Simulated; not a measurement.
# F6CrCs2, r2SCAN: a self-consistent calculation at fixed positions

Program: an electronic-structure code (development build), plane waves with its own PAW datasets. The cell is strained, with displaced atoms. It was generated, and needn't be a real material.

## Input

Lengths are in Å, energies in eV and positions fractional. Keys for the starting density, mixing and convergence are left out.

```yaml
crystal:
  lattice:
    - [-0.021466, 4.503934, 4.503313]
    - [4.509981, -0.012012, 4.493859]
    - [4.517037, 4.501536, -0.019069]
  atoms:
    - { symbol: F, position: [0.828433, 0.181502, 0.201402] }
    - { symbol: F, position: [0.212328, 0.817542, 0.168074] }
    - { symbol: F, position: [0.187767, 0.810968, 0.815194] }
    - { symbol: F, position: [0.816793, 0.185572, 0.806642] }
    - { symbol: F, position: [0.200004, 0.190066, 0.773985] }
    - { symbol: F, position: [0.803837, 0.818203, 0.201483] }
    - { symbol: Cr, position: [0.00166, 0.00354, 0.00419] }
    - { symbol: Cs, position: [0.2521, 0.227428, 0.224879] }
    - { symbol: Cs, position: [0.750549, 0.759424, 0.739668] }
kpoints:
  mp_grid: { grid: [4, 4, 4], shift: [0.0, 0.0, 0.0] }
magnetization:
  spin_polarized: false
scf:
  occupations: { method: tetrahedron }
  lower_state_search: "off"
hamiltonian:
  pseudopotentials: { kind: paw }
  xc: r2scan
basis:
  ecutwfc: 500
```

## Result

- Free energy: -19620.0651 eV per cell, -2180.0072 eV per atom (its zero depends on the PAW datasets)
- Valence electrons: 74
- k-points at the start of the run: 36
- Spin: not polarised

Electrons near each atom are the smooth valence density's integral over a sphere (radii in Å: F 0.96, Cr 1.40, Cs 1.40). The spheres may overlap, only waves up to 11 Å⁻¹ are summed, and the values aren't ionic charges.

| Atom | Electrons |
|---|---|
| F 1 | 6.82 |
| F 2 | 6.82 |
| F 3 | 6.81 |
| F 4 | 6.80 |
| F 5 | 6.79 |
| F 6 | 6.80 |
| Cr 7 | 17.34 |
| Cs 8 | 6.68 |
| Cs 9 | 6.68 |

Long-wave Fourier components of the smooth valence density, as its integral over the cell times exp(-iG·r), in electrons:

| h k l | d, Å | Re | Im |
|---|---|---|---|
| 1 0 0 | 5.225 | 25.6 | -0.87 |
| 0 0 1 | 5.221 | 25.3 | 0.23 |
| 0 1 0 | 5.210 | 28.4 | -0.28 |
| 1 1 1 | 5.192 | 24.9 | -1.08 |
| 0 1 1 | 4.524 | 16.9 | -0.33 |
| 1 0 1 | 4.509 | 16.7 | -1.86 |
| 1 1 0 | 4.508 | 16.4 | -1.98 |
| 1 0 -1 | 3.204 | 9.78 | -1.75 |
| 1 -1 0 | 3.199 | 11.7 | 1.18 |
| 0 1 -1 | 3.191 | 10.9 | 2.05 |
| 1 1 2 | 3.188 | 9.91 | 2.84 |
| 2 1 1 | 3.184 | 10.7 | -0.43 |
| 1 2 1 | 3.183 | 11.6 | 0.46 |
| 1 -1 -1 | 2.733 | 4.24 | -0.16 |

This state isn't known to be the ground state.
